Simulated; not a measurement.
# N4P2Li2, BLYP: a self-consistent calculation at fixed positions

Program: an electronic-structure code (development build), plane waves with its own PAW datasets. The cell is strained, with displaced atoms. It was generated, and needn't be a real material.

## Input

Lengths are in Å, energies in eV and positions fractional. Keys for the starting density, mixing and convergence are left out.

```yaml
crystal:
  lattice:
    - [0.105357, 4.484637, -0.019006]
    - [4.657696, 0.105357, 0.008208]
    - [2.375141, 2.309782, -3.582878]
  atoms:
    - { symbol: "N", position: [0.37746, 0.270481, 0.770345] }
    - { symbol: "N", position: [0.713724, 0.126457, 0.230686] }
    - { symbol: "N", position: [0.875352, 0.929925, 0.762939] }
    - { symbol: "N", position: [0.05034, 0.649947, 0.227876] }
    - { symbol: P, position: [0.993146, 0.027513, 0.001233] }
    - { symbol: P, position: [0.747399, 0.246956, 0.509308] }
    - { symbol: Li, position: [0.513013, 0.501247, 0.972642] }
    - { symbol: Li, position: [0.226855, 0.748394, 0.51213] }
kpoints:
  mp_grid: { grid: [5, 5, 5], shift: [0.0, 0.0, 0.0] }
magnetization:
  spin_polarized: false
scf:
  occupations: { method: tetrahedron }
  lower_state_search: "off"
hamiltonian:
  pseudopotentials: { kind: paw }
  xc: blyp
basis:
  ecutwfc: 420
```

## Result

- Free energy: -3475.4841 eV per cell, -434.4355 eV per atom (its zero depends on the PAW datasets)
- Valence electrons: 36
- k-points at the start of the run: 63
- Spin: not polarised

Electrons near each atom are the smooth valence density's integral over a sphere (radii in Å: N 1.02, P 1.39, Li 1.40). The spheres may overlap, only waves up to 11 Å⁻¹ are summed, and the values aren't ionic charges.

| Atom | Electrons |
|---|---|
| N 1 | 5.52 |
| N 2 | 5.48 |
| N 3 | 5.25 |
| N 4 | 5.26 |
| P 5 | 8.33 |
| P 6 | 7.09 |
| Li 7 | 3.35 |
| Li 8 | 3.33 |

Long-wave Fourier components of the smooth valence density, as the integral over the cell of the density times exp(-iG·r), in electrons:

| h k l | d, Å | Re | Im |
|---|---|---|---|
| 0 1 0 | 3.908 | 3.95 | -2.59 |
| 0 1 1 | 3.894 | 3.19 | 1.94 |
| 1 0 1 | 3.812 | 2.90 | -3.10 |
| 1 0 0 | 3.783 | 3.41 | 3.21 |
| 0 0 1 | 3.577 | 1.87 | 0.61 |
| 1 1 1 | 3.305 | 0.09 | -0.48 |
| 1 -1 0 | 3.156 | 0.20 | -1.31 |
| 1 1 2 | 2.432 | 5.50 | -10.3 |
| 1 1 0 | 2.423 | 5.04 | 10.3 |
| 1 -1 1 | 2.377 | 5.49 | 9.78 |
| 1 -1 -1 | 2.357 | 3.92 | -9.38 |
| 0 2 1 | 2.327 | -3.69 | -0.62 |
| 2 0 1 | 2.240 | -3.29 | 0.99 |
| 0 1 -1 | 2.126 | -2.43 | -2.60 |

This state isn't known to be the ground state.
